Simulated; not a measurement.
# Be2O2, a composed functional: a self-consistent calculation at fixed positions

Program: an electronic-structure code (development build), plane waves with its own PAW datasets. The cell is strained, with displaced atoms. It was generated, and needn't be a real material.

## Input

Lengths are in Å, energies in eV and positions fractional. Keys for the starting density, mixing and convergence are left out.

```yaml
crystal:
  lattice:
    - [2.664934, -0.009252, 0.004667]
    - [-1.34048, 2.367898, -0.010533]
    - [0.007572, -0.015359, 4.271769]
  atoms:
    - { symbol: Be, position: [0.347724, 0.651663, 0.000629] }
    - { symbol: Be, position: [0.623759, 0.321291, 0.53709] }
    - { symbol: O, position: [0.34611, 0.641699, 0.374089] }
    - { symbol: O, position: [0.572471, 0.303696, 0.827529] }
kpoints:
  mp_grid: { grid: [8, 7, 4], shift: [0.0, 0.0, 0.5] }
magnetization:
  spin_polarized: false
scf:
  occupations: { method: methfessel_paxton, width: 0.118 }
  lower_state_search: "off"
hamiltonian:
  pseudopotentials: { kind: paw }
  xc: { exchange: { b88: 0.58, rpw86: 0.42 }, correlation: vwn5 }
basis:
  ecutwfc: 420
```

## Result

- Free energy: -1355.2440 eV per cell, -338.8110 eV per atom (its zero depends on the PAW datasets)
- Energy extrapolated to zero smearing: -1355.2440 eV per cell
- Valence electrons: 16
- k-points at the start of the run: 112
- Spin: not polarised

Electrons near each atom are the smooth valence density's integral over a sphere (radii in Å: Be 1.31, O 0.95). The spheres may overlap, only waves up to 11 Å⁻¹ are summed, and the values aren't ionic charges.

| Atom | Electrons |
|---|---|
| Be 1 | 4.17 |
| Be 2 | 6.16 |
| O 3 | 5.97 |
| O 4 | 6.14 |

Long-wave Fourier components of the smooth valence density, as the integral over the cell of the density times exp(-iG·r), in electrons:

| h k l | d, Å | Re | Im |
|---|---|---|---|
| 0 0 1 | 4.272 | -1.30 | 1.12 |
| 0 1 0 | 2.363 | -4.00 | -0.75 |
| 1 -1 0 | 2.328 | -1.64 | -0.21 |
| 1 0 0 | 2.315 | -5.91 | -1.43 |
| 0 0 2 | 2.136 | -1.76 | 6.19 |
| 0 1 -1 | 2.074 | -3.75 | -3.49 |
| 0 1 1 | 2.062 | 5.56 | -2.53 |
| 1 -1 1 | 2.050 | 5.65 | -3.14 |
| 1 -1 -1 | 2.039 | -4.67 | -3.72 |
| 1 0 -1 | 2.035 | 3.13 | 3.65 |
| 1 0 1 | 2.035 | -3.25 | 0.98 |
| 0 1 -2 | 1.590 | 0.42 | 3.04 |
| 0 1 2 | 1.579 | 0.43 | -0.71 |
| 1 -1 2 | 1.579 | -0.10 | 0.48 |

This state isn't known to be the ground state.
